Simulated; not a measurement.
# Ni2Si2, r2SCAN: a self-consistent calculation at fixed positions

Program: an electronic-structure code (development build), plane waves with its own PAW datasets. The cell is a crystal's, with a point defect. It was generated, and needn't be a real material.

## Input

Lengths are in Å, energies in eV and positions fractional. Keys for the starting density, mixing and convergence are left out.

```yaml
crystal:
  lattice:
    - [0.000459, 3.950763, 0.000139]
    - [3.948966, 0.000459, 0.000777]
    - [1.973772, 1.975442, -4.777856]
  atoms:
    - { symbol: Ni, position: [0.772366, 0.256512, 0.482877] }
    - { symbol: Ni, position: [0.259974, 0.715372, 0.491209] }
    - { symbol: Si, position: [0.415761, 0.386321, 0.211999] }
    - { symbol: Si, position: [0.640754, 0.597373, 0.776644] }
kpoints:
  mp_grid: { grid: [5, 5, 4], shift: [0.0, 0.0, 0.0] }
magnetization:
  spin_polarized: false
scf:
  occupations: { method: gaussian, width: 0.1114 }
  lower_state_search: "off"
hamiltonian:
  pseudopotentials: { kind: paw }
  xc: r2scan
basis:
  ecutwfc: 500
```

## Result

- Free energy: -12967.6074 eV per cell, -3241.9019 eV per atom (its zero depends on the PAW datasets)
- Energy extrapolated to zero smearing: -12967.6015 eV per cell
- Valence electrons: 44
- k-points at the start of the run: 51
- Spin: not polarised

Electrons near each atom are the smooth valence density's integral over a sphere (radii in Å: Ni 1.38, Si 1.40). The spheres may overlap, only waves up to 11 Å⁻¹ are summed, and the values aren't ionic charges.

| Atom | Electrons |
|---|---|
| Ni 1 | 17.66 |
| Ni 2 | 17.67 |
| Si 3 | 3.63 |
| Si 4 | 3.56 |

Long-wave Fourier components of the smooth valence density, as its integral over the cell times exp(-iG·r), in electrons:

| h k l | d, Å | Re | Im |
|---|---|---|---|
| 0 0 1 | 4.778 | -30.8 | -2.57 |
| 1 0 0 | 3.651 | -1.27 | 0.31 |
| 1 0 1 | 3.651 | -2.91 | 0.38 |
| 0 1 0 | 3.650 | -6.37 | -0.47 |
| 0 1 1 | 3.649 | 0.56 | 0.31 |
| 1 1 1 | 2.793 | -24.2 | -1.96 |
| 1 -1 0 | 2.793 | -24.0 | 4.53 |
| 1 0 -1 | 2.480 | -1.12 | 0.17 |
| 0 1 -1 | 2.480 | 4.24 | 0.01 |
| 1 0 2 | 2.480 | 0.10 | -0.08 |
| 0 1 2 | 2.479 | -1.38 | -0.42 |
| 1 1 0 | 2.412 | 23.9 | -0.32 |
| 1 -1 1 | 2.411 | 24.0 | -2.64 |
| 1 1 2 | 2.411 | 23.8 | 3.56 |

This state isn't known to be the ground state.
